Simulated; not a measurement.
# RbCd4Se3, PBE: a self-consistent calculation at fixed positions

Program: an electronic-structure code (development build), plane waves with its own PAW datasets. The cell is a known structure type with other elements put in, then strained and with its atoms displaced. It was generated, and needn't be a real material.

## Input

Lengths are in Å, energies in eV and positions fractional. Keys for the starting density, mixing and convergence are left out.

```yaml
crystal:
  lattice:
    - [4.646215, -0.004211, 0.001961]
    - [-2.326754, 4.009427, 0.001322]
    - [-2.318928, 1.345195, 12.784466]
  atoms:
    - { symbol: Rb, position: [0.498191, 0.460542, 0.494112] }
    - { symbol: Cd, position: [0.086061, 0.901959, 0.271518] }
    - { symbol: Cd, position: [0.92351, 0.138099, 0.727273] }
    - { symbol: Cd, position: [0.31489, 0.721092, 0.908169] }
    - { symbol: Cd, position: [0.711514, 0.341338, 0.103843] }
    - { symbol: Se, position: [0.221317, 0.796384, 0.715683] }
    - { symbol: Se, position: [0.709721, 0.213953, 0.325579] }
    - { symbol: Se, position: [0.966492, 0.998296, 0.990494] }
kpoints:
  mp_grid: { grid: [5, 5, 2], shift: [0.0, 0.5, 0.0] }
magnetization:
  spin_polarized: false
scf:
  occupations: { method: fermi_dirac, width: 0.0291 }
  lower_state_search: "off"
hamiltonian:
  pseudopotentials: { kind: paw }
  xc: pbe
basis:
  ecutwfc: 420
```

## Result

- Free energy: -52694.3586 eV per cell, -6586.7948 eV per atom (its zero depends on the PAW datasets)
- Energy extrapolated to zero smearing: -52694.3528 eV per cell
- Valence electrons: 137
- k-points at the start of the run: 26
- Spin: not polarised

Electrons near each atom are the smooth valence density's integral over a sphere (radii in Å: Rb 1.40, Cd 1.40, Se 1.40). The spheres may overlap, only waves up to 11 Å⁻¹ are summed, and the values aren't ionic charges.

| Atom | Electrons |
|---|---|
| Rb 1 | 7.48 |
| Cd 2 | 18.68 |
| Cd 3 | 18.72 |
| Cd 4 | 18.73 |
| Cd 5 | 18.62 |
| Se 6 | 15.12 |
| Se 7 | 15.04 |
| Se 8 | 14.90 |

Long-wave Fourier components of the smooth valence density, as its integral over the cell times exp(-iG·r), in electrons:

| h k l | d, Å | Re | Im |
|---|---|---|---|
| 0 0 1 | 12.785 | 23.1 | 0.74 |
| 0 0 2 | 6.392 | -22.7 | 6.84 |
| 0 0 3 | 4.262 | 32.3 | -5.76 |
| 1 -1 -1 | 4.001 | 30.4 | 5.76 |
| 1 0 0 | 3.995 | 23.3 | 2.55 |
| 0 1 0 | 3.985 | 25.4 | -2.16 |
| 1 -1 0 | 3.937 | -20.1 | -6.61 |
| 1 0 -1 | 3.930 | -17.9 | -5.50 |
| 0 1 1 | 3.924 | -14.9 | 10.4 |
| 1 -1 -2 | 3.709 | 29.9 | 10.6 |
| 1 0 1 | 3.706 | 30.7 | 5.00 |
| 0 1 -1 | 3.696 | 21.3 | 4.37 |
| 1 -1 1 | 3.563 | -39.1 | 0.47 |
| 1 0 -2 | 3.556 | -37.4 | 10.1 |

This state isn't known to be the ground state.
